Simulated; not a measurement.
# Rb4P6, PBE: a self-consistent calculation at fixed positions

Program: an electronic-structure code (development build), plane waves with its own PAW datasets. The cell matches entry 1539581 of the Crystallography Open Database, at 1.047 times its volume per atom.

## Input

Lengths are in Å, energies in eV and positions fractional. Keys for the starting density, mixing and convergence are left out.

```yaml
crystal:
  lattice:
    - [-4.895251, 0.0, 4.574859]
    - [4.895251, 0.0, 4.574859]
    - [0.0, 7.427926, 4.574859]
  atoms:
    - { symbol: Rb, position: [0.718, 0.282, 0.0] }
    - { symbol: Rb, position: [0.282, 0.718, 0.0] }
    - { symbol: Rb, position: [0.75, 0.25, 0.5] }
    - { symbol: Rb, position: [0.25, 0.75, 0.5] }
    - { symbol: P, position: [0.1333, 0.1333, 0.147] }
    - { symbol: P, position: [0.2803, 0.2803, 0.853] }
    - { symbol: P, position: [0.8667, 0.8667, 0.853] }
    - { symbol: P, position: [0.7197, 0.7197, 0.147] }
    - { symbol: P, position: [0.8519, 0.8519, 0.2962] }
    - { symbol: P, position: [0.1481, 0.1481, 0.7038] }
kpoints:
  mp_grid: { grid: [3, 3, 3], shift: [0.5, 0.5, 0.5] }
magnetization:
  spin_polarized: false
scf:
  occupations: { method: gaussian, width: 0.0111 }
  lower_state_search: "off"
hamiltonian:
  pseudopotentials: { kind: paw }
  xc: pbe
basis:
  ecutwfc: 420
```

## Result

- Free energy: -17608.0736 eV per cell, -1760.8074 eV per atom (its zero depends on the PAW datasets)
- Energy extrapolated to zero smearing: -17608.0736 eV per cell
- Valence electrons: 66
- k-points at the start of the run: 8
- Spin: not polarised

Electrons near each atom are the smooth valence density's integral over a sphere (radii in Å: Rb 1.40, P 1.39). The spheres may overlap, only waves up to 11 Å⁻¹ are summed, and the values aren't ionic charges.

| Atom | Electrons |
|---|---|
| Rb 1 | 7.47 |
| Rb 2 | 7.47 |
| Rb 3 | 7.45 |
| Rb 4 | 7.45 |
| P 5 | 4.65 |
| P 6 | 4.65 |
| P 7 | 4.65 |
| P 8 | 4.65 |
| P 9 | 4.63 |
| P 10 | 4.63 |

Long-wave Fourier components of the smooth valence density, as its integral over the cell times exp(-iG·r), in electrons:

| h k l | d, Å | Re | Im |
|---|---|---|---|
| 0 0 1 | 7.428 | 7.98 | 0.00 |
| 0 1 0 | 6.096 | 5.72 | 0.00 |
| 0 1 1 | 6.096 | 5.72 | 0.00 |
| 1 0 0 | 6.096 | 5.72 | 0.00 |
| 1 0 1 | 6.096 | 5.72 | 0.00 |
| 1 -1 0 | 4.895 | -3.93 | 0.00 |
| 1 1 1 | 4.575 | -4.90 | 0.00 |
| 1 -1 1 | 4.087 | 6.04 | 0.00 |
| 1 -1 -1 | 4.087 | 6.04 | 0.00 |
| 0 1 2 | 3.979 | -7.06 | 0.00 |
| 0 1 -1 | 3.979 | -7.06 | 0.00 |
| 1 0 2 | 3.979 | -7.06 | 0.00 |
| 1 0 -1 | 3.979 | -7.06 | 0.00 |
| 1 1 0 | 3.895 | 14.3 | 0.00 |

This state isn't known to be the ground state.
